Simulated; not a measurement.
# Sb2Au2Br2O2, r2SCAN: a self-consistent calculation at fixed positions

Program: an electronic-structure code (development build), plane waves with its own PAW datasets. The cell is a known structure type with other elements put in, at an estimated volume. It was generated, and needn't be a real material.

## Input

Lengths are in Å, energies in eV and positions fractional. Keys for the starting density, mixing and convergence are left out.

```yaml
crystal:
  lattice:
    - [3.951151, 0.0, 0.0]
    - [0.0, 3.951151, 0.0]
    - [0.0, 0.0, 10.987]
  atoms:
    - { symbol: Sb, position: [0.25, 0.25, 0.8912] }
    - { symbol: Sb, position: [0.75, 0.75, 0.1088] }
    - { symbol: Au, position: [0.25, 0.25, 0.3447] }
    - { symbol: Au, position: [0.75, 0.75, 0.6553] }
    - { symbol: Br, position: [0.25, 0.25, 0.596] }
    - { symbol: Br, position: [0.75, 0.75, 0.404] }
    - { symbol: O, position: [0.75, 0.25, 0.0] }
    - { symbol: O, position: [0.25, 0.75, 0.0] }
kpoints:
  mp_grid: { grid: [5, 5, 2], shift: [0.5, 0.5, 0.0] }
magnetization:
  spin_polarized: false
scf:
  occupations: { method: fermi_dirac, width: 0.0512 }
  lower_state_search: "off"
hamiltonian:
  pseudopotentials: { kind: paw }
  xc: r2scan
basis:
  ecutwfc: 500
```

## Result

- Free energy: -46043.7186 eV per cell, -5755.4648 eV per atom (its zero depends on the PAW datasets)
- Energy extrapolated to zero smearing: -46043.6888 eV per cell
- Valence electrons: 94
- k-points at the start of the run: 12
- Spin: not polarised

Electrons near each atom are the smooth valence density's integral over a sphere (radii in Å: Sb 1.40, Au 1.40, Br 1.40, O 0.95). The spheres may overlap, only waves up to 11 Å⁻¹ are summed, and the values aren't ionic charges.

| Atom | Electrons |
|---|---|
| Sb 1 | 12.77 |
| Sb 2 | 12.77 |
| Au 3 | 17.68 |
| Au 4 | 17.68 |
| Br 5 | 6.10 |
| Br 6 | 6.10 |
| O 7 | 5.63 |
| O 8 | 5.63 |

Long-wave Fourier components of the smooth valence density, as its integral over the cell times exp(-iG·r), in electrons:

| h k l | d, Å | Re | Im |
|---|---|---|---|
| 0 0 1 | 10.987 | 2.46 | 0.00 |
| 0 0 2 | 5.494 | 7.51 | 0.00 |
| 0 1 1 | 3.718 | -5.50 | 0.00 |
| 0 1 -1 | 3.718 | 5.50 | 0.00 |
| 1 0 1 | 3.718 | -5.50 | 0.00 |
| 1 0 -1 | 3.718 | 5.50 | 0.00 |
| 0 0 3 | 3.662 | 28.9 | 0.00 |
| 0 1 2 | 3.208 | 35.1 | 0.00 |
| 0 1 -2 | 3.208 | -35.1 | 0.00 |
| 1 0 2 | 3.208 | 35.1 | 0.00 |
| 1 0 -2 | 3.208 | -35.1 | 0.00 |
| 1 1 0 | 2.794 | -35.0 | 0.00 |
| 1 -1 0 | 2.794 | 35.0 | 0.00 |
| 0 0 4 | 2.747 | -25.8 | 0.00 |

This state isn't known to be the ground state.
